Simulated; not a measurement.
# O6Ba2MoMn, r2SCAN: a self-consistent calculation at fixed positions

Program: an electronic-structure code (development build), plane waves with its own PAW datasets. The cell is strained, with displaced atoms. It was generated, and needn't be a real material.

## Input

Lengths are in Å, energies in eV and positions fractional. Keys for the starting density, mixing and convergence are left out.

```yaml
crystal:
  lattice:
    - [-0.023371, 4.209473, 4.225603]
    - [4.195285, -0.011137, 4.213369]
    - [4.146511, 4.148465, 0.037637]
  atoms:
    - { symbol: O, position: [0.741552, 0.28243, 0.253712] }
    - { symbol: O, position: [0.252739, 0.748869, 0.241297] }
    - { symbol: O, position: [0.26178, 0.744088, 0.748182] }
    - { symbol: O, position: [0.720031, 0.288792, 0.74014] }
    - { symbol: O, position: [0.251707, 0.282425, 0.738675] }
    - { symbol: O, position: [0.719136, 0.729444, 0.26924] }
    - { symbol: Ba, position: [0.254538, 0.241343, 0.250578] }
    - { symbol: Ba, position: [0.751383, 0.78333, 0.711994] }
    - { symbol: Mo, position: [0.492066, 0.498318, 0.504563] }
    - { symbol: Mn, position: [0.007016, 0.011918, 0.01222] }
kpoints:
  mp_grid: { grid: [4, 4, 4], shift: [0.0, 0.0, 0.0] }
magnetization:
  spin_polarized: false
scf:
  occupations: { method: fermi_dirac, width: 0.0317 }
  lower_state_search: "off"
hamiltonian:
  pseudopotentials: { kind: paw }
  xc: r2scan
basis:
  ecutwfc: 500
```

## Result

- Free energy: -24219.3739 eV per cell, -2421.9374 eV per atom (its zero depends on the PAW datasets)
- Energy extrapolated to zero smearing: -24219.3575 eV per cell
- Valence electrons: 85
- k-points at the start of the run: 36
- Spin: not polarised

Electrons near each atom are the smooth valence density's integral over a sphere (radii in Å: O 0.95, Ba 1.40, Mo 1.40, Mn 1.40). The spheres may overlap, only waves up to 11 Å⁻¹ are summed, and the values aren't ionic charges.

| Atom | Electrons |
|---|---|
| O 1 | 5.69 |
| O 2 | 5.66 |
| O 3 | 5.64 |
| O 4 | 5.67 |
| O 5 | 5.70 |
| O 6 | 5.68 |
| Ba 7 | 7.34 |
| Ba 8 | 7.34 |
| Mo 9 | 13.26 |
| Mn 10 | 14.21 |

Long-wave Fourier components of the smooth valence density, as its integral over the cell times exp(-iG·r), in electrons:

| h k l | d, Å | Re | Im |
|---|---|---|---|
| 1 0 0 | 4.874 | -0.97 | -1.29 |
| 0 1 0 | 4.856 | -0.78 | -0.76 |
| 1 1 1 | 4.838 | -0.63 | -2.71 |
| 0 0 1 | 4.780 | -0.67 | -0.82 |
| 1 1 0 | 4.200 | 21.7 | -1.69 |
| 1 0 1 | 4.184 | 21.5 | -3.33 |
| 0 1 1 | 4.182 | 21.2 | -2.79 |
| 1 -1 0 | 2.984 | 15.8 | -0.30 |
| 2 1 1 | 2.982 | 15.5 | -4.91 |
| 1 2 1 | 2.973 | 15.6 | -1.97 |
| 1 0 -1 | 2.954 | 15.3 | -0.73 |
| 0 1 -1 | 2.947 | 15.3 | 0.07 |
| 1 1 2 | 2.933 | 14.6 | -1.61 |
| 2 0 1 | 2.543 | 3.54 | -1.64 |

This state isn't known to be the ground state.
